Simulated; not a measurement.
# Cu4Cd4P2, a composed functional: a self-consistent calculation at fixed positions

Program: an electronic-structure code (development build), plane waves with its own PAW datasets. The cell is a known structure type with other elements put in, at an estimated volume. It was generated, and needn't be a real material.

## Input

Lengths are in Å, energies in eV and positions fractional. Keys for the starting density, mixing and convergence are left out.

```yaml
crystal:
  lattice:
    - [-3.80593, 4.890165, 0.0]
    - [3.80593, 0.0, 4.942701]
    - [3.80593, 4.890165, 0.0]
  atoms:
    - { symbol: Cu, position: [0.5, 0.0, 0.5] }
    - { symbol: Cu, position: [0.5, 0.0, 0.0] }
    - { symbol: Cu, position: [0.0, 0.5, 0.5] }
    - { symbol: Cu, position: [0.5, 0.5, 0.5] }
    - { symbol: Cd, position: [0.32431, 0.64862, 0.92569] }
    - { symbol: Cd, position: [0.92569, 0.85138, 0.32431] }
    - { symbol: Cd, position: [0.67569, 0.35138, 0.07431] }
    - { symbol: Cd, position: [0.07431, 0.14862, 0.67569] }
    - { symbol: P, position: [0.625, 0.25, 0.625] }
    - { symbol: P, position: [0.375, 0.75, 0.375] }
kpoints:
  mp_grid: { grid: [4, 4, 4], shift: [0.5, 0.0, 0.5] }
magnetization:
  spin_polarized: false
scf:
  occupations: { method: fermi_dirac }
  lower_state_search: "off"
hamiltonian:
  pseudopotentials: { kind: paw }
  xc: { exchange: { pbe: 0.63, slater: 0.37 }, correlation: lyp }
basis:
  ecutwfc: 420
```

## Result

- Free energy: -60545.9288 eV per cell, -6054.5929 eV per atom (its zero depends on the PAW datasets)
- Energy extrapolated to zero smearing: -60545.8954 eV per cell
- Valence electrons: 166
- k-points at the start of the run: 15
- Spin: not polarised

Electrons near each atom are the smooth valence density's integral over a sphere (radii in Å: Cu 1.40, Cd 1.40, P 1.39). The spheres may overlap, only waves up to 11 Å⁻¹ are summed, and the values aren't ionic charges.

| Atom | Electrons |
|---|---|
| Cu 1 | 19.60 |
| Cu 2 | 19.60 |
| Cu 3 | 19.60 |
| Cu 4 | 19.60 |
| Cd 5 | 18.87 |
| Cd 6 | 18.87 |
| Cd 7 | 18.87 |
| Cd 8 | 18.87 |
| P 9 | 6.31 |
| P 10 | 6.31 |

Long-wave Fourier components of the smooth valence density, as its integral over the cell times exp(-iG·r), in electrons:

| h k l | d, Å | Re | Im |
|---|---|---|---|
| 0 0 1 | 5.133 | -24.1 | 0.00 |
| 0 1 1 | 5.133 | 24.1 | 0.00 |
| 1 0 0 | 5.133 | -24.1 | 0.00 |
| 1 -1 0 | 5.133 | -24.1 | 0.00 |
| 1 1 1 | 3.476 | 42.3 | 0.00 |
| 1 -1 1 | 3.476 | -42.3 | 0.00 |
| 1 0 -1 | 3.015 | -39.7 | 0.00 |
| 1 -2 -1 | 3.015 | 39.7 | 0.00 |
| 0 1 2 | 3.003 | -57.5 | 0.00 |
| 2 -1 0 | 3.003 | 57.5 | 0.00 |
| 0 1 -1 | 2.889 | -3.97 | 0.00 |
| 0 2 1 | 2.889 | 3.97 | 0.00 |
| 1 1 0 | 2.889 | 3.97 | 0.00 |
| 1 -2 0 | 2.889 | 3.97 | 0.00 |

This state isn't known to be the ground state.
